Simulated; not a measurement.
# Ga4Hf4, a composed functional: a self-consistent calculation at fixed positions

Program: an electronic-structure code (development build), plane waves with its own PAW datasets. The cell is a known structure type with other elements put in, at an estimated volume. It was generated, and needn't be a real material.

## Input

Lengths are in Å, energies in eV and positions fractional. Keys for the starting density, mixing and convergence are left out.

```yaml
crystal:
  lattice:
    - [7.011564, 0.0, 0.0]
    - [0.0, 3.839109, 0.0]
    - [0.0, 0.0, 5.315924]
  atoms:
    - { symbol: Ga, position: [0.04, 0.25, 0.63] }
    - { symbol: Ga, position: [0.46, 0.75, 0.13] }
    - { symbol: Ga, position: [0.54, 0.25, 0.87] }
    - { symbol: Ga, position: [0.96, 0.75, 0.37] }
    - { symbol: Hf, position: [0.178, 0.25, 0.124] }
    - { symbol: Hf, position: [0.322, 0.75, 0.624] }
    - { symbol: Hf, position: [0.678, 0.25, 0.376] }
    - { symbol: Hf, position: [0.822, 0.75, 0.876] }
kpoints:
  mp_grid: { grid: [2, 3, 2], shift: [0, 0, 0] }
magnetization:
  spin_polarized: false
scf:
  occupations: { method: fermi_dirac }
hamiltonian:
  pseudopotentials: { kind: paw }
  xc: { exchange: pbe, correlation: pbe, exx: { coeff: 0.094 } }
basis:
  ecutwfc: 420
```

## Result

The hybrid ran on the mesh above. Its free energy and density were then corrected to a 3×5×4 mesh, by adding the change that a PBE run showed between the two meshes.

- Free energy: -78018.9863 eV per cell, -9752.3733 eV per atom (its zero depends on the PAW datasets)
- Valence electrons: 156
- k-points at the start of the run: 8
- Spin: not polarised

Electrons near each atom are the smooth valence density's integral over a sphere (radii in Å: Ga 1.40, Hf 1.40). The spheres may overlap, only waves up to 11 Å⁻¹ are summed, and the values aren't ionic charges.

| Atom | Electrons |
|---|---|
| Ga 1 | 12.66 |
| Ga 2 | 12.66 |
| Ga 3 | 12.66 |
| Ga 4 | 12.66 |
| Hf 5 | 23.95 |
| Hf 6 | 23.95 |
| Hf 7 | 23.95 |
| Hf 8 | 23.95 |

Long-wave Fourier components of the smooth valence density, as its integral over the cell times exp(-iG·r), in electrons:

| h k l | d, Å | Re | Im |
|---|---|---|---|
| 1 0 1 | 4.236 | -2.33 | 0.00 |
| 1 0 -1 | 4.236 | -2.33 | 0.00 |
| 2 0 0 | 3.506 | -12.5 | 0.00 |
| 0 1 1 | 3.112 | -22.7 | 0.00 |
| 0 1 -1 | 3.112 | 22.7 | 0.00 |
| 2 0 1 | 2.927 | -25.0 | 0.00 |
| 2 0 -1 | 2.927 | 25.0 | 0.00 |
| 1 1 1 | 2.845 | -36.7 | 0.00 |
| 1 1 -1 | 2.845 | -36.7 | 0.00 |
| 1 -1 1 | 2.845 | 36.7 | 0.00 |
| 1 -1 -1 | 2.845 | 36.7 | 0.00 |
| 0 0 2 | 2.658 | -1.38 | 0.00 |
| 2 1 0 | 2.589 | -64.9 | 0.00 |
| 2 -1 0 | 2.589 | 64.9 | 0.00 |

This state isn't known to be the ground state.
